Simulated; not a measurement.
# Pb2Hg4, PBE: a self-consistent calculation at fixed positions

Program: an electronic-structure code (development build), plane waves with its own PAW datasets. The cell is a known structure type with other elements put in, at an estimated volume. It was generated, and needn't be a real material.

## Input

Lengths are in Å, energies in eV and positions fractional. Keys for the starting density, mixing and convergence are left out.

```yaml
crystal:
  lattice:
    - [5.713621, 0.0, 0.0]
    - [0.0, 5.713621, 0.0]
    - [0.0, 0.0, 5.713621]
  atoms:
    - { symbol: Pb, position: [0.0, 0.0, 0.0] }
    - { symbol: Pb, position: [0.5, 0.5, 0.5] }
    - { symbol: Hg, position: [0.25, 0.25, 0.25] }
    - { symbol: Hg, position: [0.25, 0.75, 0.75] }
    - { symbol: Hg, position: [0.75, 0.75, 0.25] }
    - { symbol: Hg, position: [0.75, 0.25, 0.75] }
kpoints:
  mp_grid: { grid: [3, 3, 3], shift: [0.0, 0.0, 0.0] }
magnetization:
  spin_polarized: false
scf:
  occupations: { method: methfessel_paxton, width: 0.1 }
  lower_state_search: "off"
hamiltonian:
  pseudopotentials: { kind: paw }
  xc: pbe
basis:
  ecutwfc: 420
```

## Result

- Free energy: -79060.7173 eV per cell, -13176.7862 eV per atom (its zero depends on the PAW datasets)
- Energy extrapolated to zero smearing: -79060.7181 eV per cell
- Valence electrons: 108
- k-points at the start of the run: 4
- Spin: not polarised

Electrons near each atom are the smooth valence density's integral over a sphere (radii in Å: Pb 1.40, Hg 1.40). The spheres may overlap, only waves up to 11 Å⁻¹ are summed, and the values aren't ionic charges.

| Atom | Electrons |
|---|---|
| Pb 1 | 12.68 |
| Pb 2 | 12.68 |
| Hg 3 | 18.81 |
| Hg 4 | 18.81 |
| Hg 5 | 18.81 |
| Hg 6 | 18.81 |

Long-wave Fourier components of the smooth valence density, as its integral over the cell times exp(-iG·r), in electrons:

| h k l | d, Å | Re | Im |
|---|---|---|---|
| 0 1 1 | 4.040 | 19.4 | 0.00 |
| 0 1 -1 | 4.040 | 19.4 | 0.00 |
| 1 0 1 | 4.040 | 19.4 | 0.00 |
| 1 0 -1 | 4.040 | 19.4 | 0.00 |
| 1 1 0 | 4.040 | 19.4 | 0.00 |
| 1 -1 0 | 4.040 | 19.4 | 0.00 |
| 1 1 1 | 3.299 | 0.00 | 53.7 |
| 1 1 -1 | 3.299 | 0.00 | -53.7 |
| 1 -1 1 | 3.299 | 0.00 | -53.7 |
| 1 -1 -1 | 3.299 | 0.00 | 53.7 |
| 0 0 2 | 2.857 | -33.7 | 0.00 |
| 0 2 0 | 2.857 | -33.7 | 0.00 |
| 2 0 0 | 2.857 | -33.7 | 0.00 |
| 1 1 2 | 2.333 | 10.8 | 0.00 |

This state isn't known to be the ground state.
